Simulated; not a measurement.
# O2SrMn, r2SCAN: a self-consistent calculation at fixed positions

Program: an electronic-structure code (development build), plane waves with its own PAW datasets. The cell is a known structure type with other elements put in, at an estimated volume. It was generated, and needn't be a real material.

## Input

Lengths are in Å, energies in eV and positions fractional. Keys for the starting density, mixing and convergence are left out.

```yaml
crystal:
  lattice:
    - [0.0, 3.044051, 0.0]
    - [2.996155, -1.522026, 0.0]
    - [-0.606415, 1.522026, -5.657294]
  atoms:
    - { symbol: O, position: [0.278, 0.761, 0.205] }
    - { symbol: O, position: [0.722, 0.239, 0.795] }
    - { symbol: Sr, position: [0.5, 0.5, 0.5] }
    - { symbol: Mn, position: [0.0, 0.0, 0.0] }
kpoints:
  mp_grid: { grid: [7, 6, 3], shift: [0.5, 0.5, 0.5] }
magnetization:
  spin_polarized: false
scf:
  occupations: { method: cold, width: 0.0111 }
  lower_state_search: "off"
hamiltonian:
  pseudopotentials: { kind: paw }
  xc: r2scan
basis:
  ecutwfc: 500
```

## Result

- Free energy: -8597.1564 eV per cell, -2149.2891 eV per atom (its zero depends on the PAW datasets)
- Energy extrapolated to zero smearing: -8597.1563 eV per cell
- Valence electrons: 37
- k-points at the start of the run: 63
- Spin: not polarised

Electrons near each atom are the smooth valence density's integral over a sphere (radii in Å: O 0.95, Sr 1.40, Mn 1.40). The spheres may overlap, only waves up to 11 Å⁻¹ are summed, and the values aren't ionic charges.

| Atom | Electrons |
|---|---|
| O 1 | 5.68 |
| O 2 | 5.68 |
| Sr 3 | 8.25 |
| Mn 4 | 14.43 |

Long-wave Fourier components of the smooth valence density, as its integral over the cell times exp(-iG·r), in electrons:

| h k l | d, Å | Re | Im |
|---|---|---|---|
| 0 0 1 | 5.657 | 8.76 | 0.00 |
| 0 1 0 | 2.979 | 6.30 | 0.00 |
| 0 0 2 | 2.829 | 6.82 | 0.00 |
| 0 1 -1 | 2.760 | 6.03 | 0.00 |
| 1 -1 1 | 2.666 | 4.20 | 0.00 |
| 1 0 0 | 2.666 | 4.20 | 0.00 |
| 1 0 1 | 2.608 | 5.25 | 0.00 |
| 1 -1 0 | 2.608 | 5.25 | 0.00 |
| 0 1 1 | 2.527 | 20.7 | 0.00 |
| 1 0 -1 | 2.254 | 17.8 | 0.00 |
| 1 -1 2 | 2.254 | 17.8 | 0.00 |
| 0 1 -2 | 2.170 | 1.50 | 0.00 |
| 1 -1 -1 | 2.152 | 2.92 | 0.00 |
| 1 0 2 | 2.152 | 2.92 | 0.00 |

This state isn't known to be the ground state.
